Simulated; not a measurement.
# F2Ba2O2Pd, r2SCAN with spin-orbit coupling: a self-consistent calculation at fixed positions

Program: an electronic-structure code (development build), plane waves with its own PAW datasets. The cell matches entry 7117865 of the Crystallography Open Database, at 1.005 times its volume per atom.

## Input

Lengths are in Å, energies in eV and positions fractional. Keys for the starting density, mixing and convergence are left out.

```yaml
crystal:
  lattice:
    - [0.0, 4.147069, 0.0]
    - [4.147069, 0.0, 0.0]
    - [2.073535, 2.073535, -7.035282]
  atoms:
    - { symbol: F, position: [0.75, 0.25, 0.5] }
    - { symbol: F, position: [0.25, 0.75, 0.5] }
    - { symbol: Ba, position: [0.3652, 0.3652, 0.2696] }
    - { symbol: Ba, position: [0.6348, 0.6348, 0.7304] }
    - { symbol: O, position: [0.5, 0.0, 0.0] }
    - { symbol: O, position: [0.0, 0.5, 0.0] }
    - { symbol: Pd, position: [0.0, 0.0, 0.0], spin: 1, spin_axis: [0.27205, 0.27205, -0.92303] }
kpoints:
  mp_grid: { grid: [5, 5, 3], shift: [0.0, 0.0, 0.0] }
magnetization:
  noncollinear: true
  spin_orbit: true
scf:
  occupations: { method: fermi_dirac, width: 0.0619 }
hamiltonian:
  pseudopotentials: { kind: paw_fr }
  xc: r2scan
basis:
  ecutwfc: 500
```

## Result

- Free energy: -21645.4997 eV per cell, -3092.2142 eV per atom (its zero depends on the PAW datasets)
- Energy extrapolated to zero smearing: -21645.4871 eV per cell
- Valence electrons: 64
- k-points at the start of the run: 24
- Spin: spinor wavefunctions, with every site's spin moment under 0.01 μB

Electrons near each atom are the smooth valence density's integral over a sphere (radii in Å: F 0.96, Ba 1.40, O 0.95, Pd 1.40). The spheres may overlap, only waves up to 11 Å⁻¹ are summed, and the values aren't ionic charges.

| Atom | Electrons |
|---|---|
| F 1 | 6.75 |
| F 2 | 6.75 |
| Ba 3 | 7.40 |
| Ba 4 | 7.40 |
| O 5 | 5.66 |
| O 6 | 5.66 |
| Pd 7 | 17.38 |

Long-wave Fourier components of the smooth valence density, as its integral over the cell times exp(-iG·r), in electrons:

| h k l | d, Å | Re | Im |
|---|---|---|---|
| 0 0 1 | 7.035 | 12.5 | 0.00 |
| 0 1 1 | 3.978 | 6.80 | 0.00 |
| 1 0 1 | 3.978 | 6.80 | 0.00 |
| 0 1 0 | 3.978 | 6.80 | 0.00 |
| 1 0 0 | 3.978 | 6.80 | 0.00 |
| 0 0 2 | 3.518 | 26.1 | 0.00 |
| 0 1 2 | 3.107 | 17.9 | 0.00 |
| 1 0 2 | 3.107 | 17.9 | 0.00 |
| 0 1 -1 | 3.107 | 17.9 | 0.00 |
| 1 0 -1 | 3.107 | 17.9 | 0.00 |
| 1 -1 0 | 2.932 | -1.91 | 0.00 |
| 1 1 1 | 2.932 | -1.91 | 0.00 |
| 1 1 2 | 2.707 | 12.0 | 0.00 |
| 1 -1 1 | 2.707 | 12.0 | 0.00 |

This state isn't known to be the ground state.
